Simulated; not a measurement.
# W3Ag, r2SCAN: a self-consistent calculation at fixed positions

Program: an electronic-structure code (development build), plane waves with its own PAW datasets. The cell is a known structure type with other elements put in, at an estimated volume. It was generated, and needn't be a real material.

## Input

Lengths are in Å, energies in eV and positions fractional. Keys for the starting density, mixing and convergence are left out.

```yaml
crystal:
  lattice:
    - [4.339645, 0.0, 0.0]
    - [0.0, 4.339645, 0.0]
    - [0.0, 0.0, 4.094005]
  atoms:
    - { symbol: W, position: [0.0, 0.5, 0.5] }
    - { symbol: W, position: [0.5, 0.0, 0.5] }
    - { symbol: Ag, position: [0.0, 0.0, 0.0] }
    - { symbol: W, position: [0.5, 0.5, 0.0] }
kpoints:
  mp_grid: { grid: [4, 4, 5], shift: [0.0, 0.0, 0.0] }
magnetization:
  spin_polarized: false
scf:
  occupations: { method: gaussian, width: 0.0468 }
  lower_state_search: "off"
hamiltonian:
  pseudopotentials: { kind: paw }
  xc: r2scan
basis:
  ecutwfc: 500
```

## Result

- Free energy: -38791.8063 eV per cell, -9697.9516 eV per atom (its zero depends on the PAW datasets)
- Energy extrapolated to zero smearing: -38791.8049 eV per cell
- Valence electrons: 61
- k-points at the start of the run: 18
- Spin: not polarised

Electrons near each atom are the smooth valence density's integral over a sphere (radii in Å: W 1.40, Ag 1.40). The spheres may overlap, only waves up to 11 Å⁻¹ are summed, and the values aren't ionic charges.

| Atom | Electrons |
|---|---|
| W 1 | 12.08 |
| W 2 | 12.08 |
| Ag 3 | 18.21 |
| W 4 | 12.11 |

Long-wave Fourier components of the smooth valence density, as its integral over the cell times exp(-iG·r), in electrons:

| h k l | d, Å | Re | Im |
|---|---|---|---|
| 0 1 0 | 4.340 | 5.37 | 0.00 |
| 1 0 0 | 4.340 | 5.37 | 0.00 |
| 0 0 1 | 4.094 | 5.38 | 0.00 |
| 1 1 0 | 3.069 | 5.42 | 0.00 |
| 1 -1 0 | 3.069 | 5.42 | 0.00 |
| 0 1 1 | 2.978 | 5.38 | 0.00 |
| 0 1 -1 | 2.978 | 5.38 | 0.00 |
| 1 0 1 | 2.978 | 5.38 | 0.00 |
| 1 0 -1 | 2.978 | 5.38 | 0.00 |
| 1 1 1 | 2.455 | 27.2 | 0.00 |
| 1 1 -1 | 2.455 | 27.2 | 0.00 |
| 1 -1 1 | 2.455 | 27.2 | 0.00 |
| 1 -1 -1 | 2.455 | 27.2 | 0.00 |
| 0 2 0 | 2.170 | 22.7 | 0.00 |

This state isn't known to be the ground state.
